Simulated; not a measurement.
# C4O8, a composed functional: a self-consistent calculation at fixed positions

Program: an electronic-structure code (development build), plane waves with its own PAW datasets. The cell matches entry 1010060 of the Crystallography Open Database, at 1.000 times its volume per atom.

## Input

Lengths are in Å, energies in eV and positions fractional. Keys for the starting density, mixing and convergence are left out.

```yaml
crystal:
  lattice:
    - [5.63, 0.0, 0.0]
    - [0.0, 5.63, 0.0]
    - [0.0, 0.0, 5.63]
  atoms:
    - { symbol: C, position: [0.0, 0.0, 0.0] }
    - { symbol: C, position: [0.5, 0.0, 0.5] }
    - { symbol: C, position: [0.5, 0.5, 0.0] }
    - { symbol: C, position: [0.0, 0.5, 0.5] }
    - { symbol: O, position: [0.108, 0.108, 0.108] }
    - { symbol: O, position: [0.392, 0.892, 0.608] }
    - { symbol: O, position: [0.608, 0.392, 0.892] }
    - { symbol: O, position: [0.892, 0.608, 0.392] }
    - { symbol: O, position: [0.892, 0.892, 0.892] }
    - { symbol: O, position: [0.608, 0.108, 0.392] }
    - { symbol: O, position: [0.392, 0.608, 0.108] }
    - { symbol: O, position: [0.108, 0.392, 0.608] }
kpoints:
  mp_grid: { grid: [3, 3, 3], shift: [0.5, 0.5, 0.5] }
magnetization:
  spin_polarized: false
scf:
  occupations: { method: fermi_dirac }
  lower_state_search: "off"
hamiltonian:
  pseudopotentials: { kind: paw }
  xc: { exchange: r2scan, correlation: pbe }
basis:
  ecutwfc: 500
```

## Result

- Free energy: -5544.8746 eV per cell, -462.0729 eV per atom (its zero depends on the PAW datasets)
- Energy extrapolated to zero smearing: -5544.8746 eV per cell
- Valence electrons: 64
- k-points at the start of the run: 4
- Spin: not polarised

Electrons near each atom are the smooth valence density's integral over a sphere (radii in Å: C 1.06, O 0.95). The spheres may overlap, only waves up to 11 Å⁻¹ are summed, and the values aren't ionic charges.

| Atom | Electrons |
|---|---|
| C 1 | 7.29 |
| C 2 | 7.29 |
| C 3 | 7.29 |
| C 4 | 7.29 |
| O 5 | 6.31 |
| O 6 | 6.31 |
| O 7 | 6.31 |
| O 8 | 6.31 |
| O 9 | 6.31 |
| O 10 | 6.31 |
| O 11 | 6.31 |
| O 12 | 6.31 |

Long-wave Fourier components of the smooth valence density, as its integral over the cell times exp(-iG·r), in electrons:

| h k l | d, Å | Re | Im |
|---|---|---|---|
| 1 1 1 | 3.251 | 26.4 | 0.00 |
| 1 1 -1 | 3.251 | 26.4 | 0.00 |
| 1 -1 1 | 3.251 | 26.4 | 0.00 |
| 1 -1 -1 | 3.251 | 26.4 | 0.00 |
| 0 0 2 | 2.815 | 14.9 | 0.00 |
| 0 2 0 | 2.815 | 14.9 | 0.00 |
| 2 0 0 | 2.815 | 14.9 | 0.00 |
| 0 2 1 | 2.518 | -19.4 | 0.00 |
| 0 2 -1 | 2.518 | 19.4 | 0.00 |
| 1 0 2 | 2.518 | -19.4 | 0.00 |
| 1 0 -2 | 2.518 | 19.4 | 0.00 |
| 2 1 0 | 2.518 | -19.4 | 0.00 |
| 2 -1 0 | 2.518 | 19.4 | 0.00 |
| 1 1 2 | 2.298 | -13.9 | 0.00 |

This state isn't known to be the ground state.
